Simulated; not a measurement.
# Pd3Bi3Y3, BLYP: a self-consistent calculation at fixed positions

Program: an electronic-structure code (development build), plane waves with its own PAW datasets. The cell is a known structure type with other elements put in, at an estimated volume. It was generated, and needn't be a real material.

## Input

Lengths are in Å, energies in eV and positions fractional. Keys for the starting density, mixing and convergence are left out.

```yaml
crystal:
  lattice:
    - [3.92876849, 6.80482117, 0.0]
    - [-3.92876849, 6.80482117, 0.0]
    - [0.0, 0.0, 3.80402938]
  atoms:
    - { symbol: Pd, position: [0.0, 0.0, 0.5] }
    - { symbol: Bi, position: [0.245, 0.755, 0.0] }
    - { symbol: Bi, position: [0.755, 0.0, 0.0] }
    - { symbol: Bi, position: [0.0, 0.245, 0.0] }
    - { symbol: Pd, position: [0.3333, 0.3334, 0.0] }
    - { symbol: Pd, position: [0.6667, 0.6666, 0.0] }
    - { symbol: "Y", position: [0.585, 0.415, 0.5] }
    - { symbol: "Y", position: [0.415, 0.0, 0.5] }
    - { symbol: "Y", position: [0.0, 0.585, 0.5] }
kpoints:
  mp_grid: { grid: [3, 3, 5], shift: [0.0, 0.0, 0.0] }
magnetization:
  spin_polarized: false
scf:
  occupations: { method: fermi_dirac }
  lower_state_search: "off"
hamiltonian:
  pseudopotentials: { kind: paw }
  xc: blyp
basis:
  ecutwfc: 420
```

## Result

- Free energy: -69827.4097 eV per cell, -7758.6011 eV per atom (its zero depends on the PAW datasets)
- Energy extrapolated to zero smearing: -69827.3163 eV per cell
- Valence electrons: 132
- k-points at the start of the run: 12
- Spin: not polarised

Electrons near each atom are the smooth valence density's integral over a sphere (radii in Å: Pd 1.40, Bi 1.40, Y 1.40). The spheres may overlap, only waves up to 11 Å⁻¹ are summed, and the values aren't ionic charges.

| Atom | Electrons |
|---|---|
| Pd 1 | 17.64 |
| Bi 2 | 13.08 |
| Bi 3 | 13.08 |
| Bi 4 | 13.08 |
| Pd 5 | 17.35 |
| Pd 6 | 17.35 |
| Y 7 | 8.86 |
| Y 8 | 8.86 |
| Y 9 | 8.86 |

Long-wave Fourier components of the smooth valence density, as the integral over the cell of the density times exp(-iG·r), in electrons:

| h k l | d, Å | Re | Im |
|---|---|---|---|
| 0 1 0 | 6.805 | 7.12 | 0.00 |
| 1 0 0 | 6.805 | 7.14 | 0.00 |
| 1 1 0 | 6.805 | 7.14 | 0.00 |
| 1 2 0 | 3.929 | 23.9 | 6.69 |
| 1 -1 0 | 3.929 | 23.9 | 6.69 |
| 2 1 0 | 3.929 | 23.9 | -6.69 |
| 0 0 1 | 3.804 | 23.3 | 0.00 |
| 0 2 0 | 3.402 | 2.73 | 0.00 |
| 2 0 0 | 3.402 | 2.70 | 0.00 |
| 2 2 0 | 3.402 | 2.70 | 0.00 |
| 0 1 1 | 3.320 | -11.7 | 0.00 |
| 0 1 -1 | 3.320 | -11.7 | 0.00 |
| 1 0 1 | 3.320 | -11.7 | 0.00 |
| 1 0 -1 | 3.320 | -11.7 | 0.00 |

This state isn't known to be the ground state.
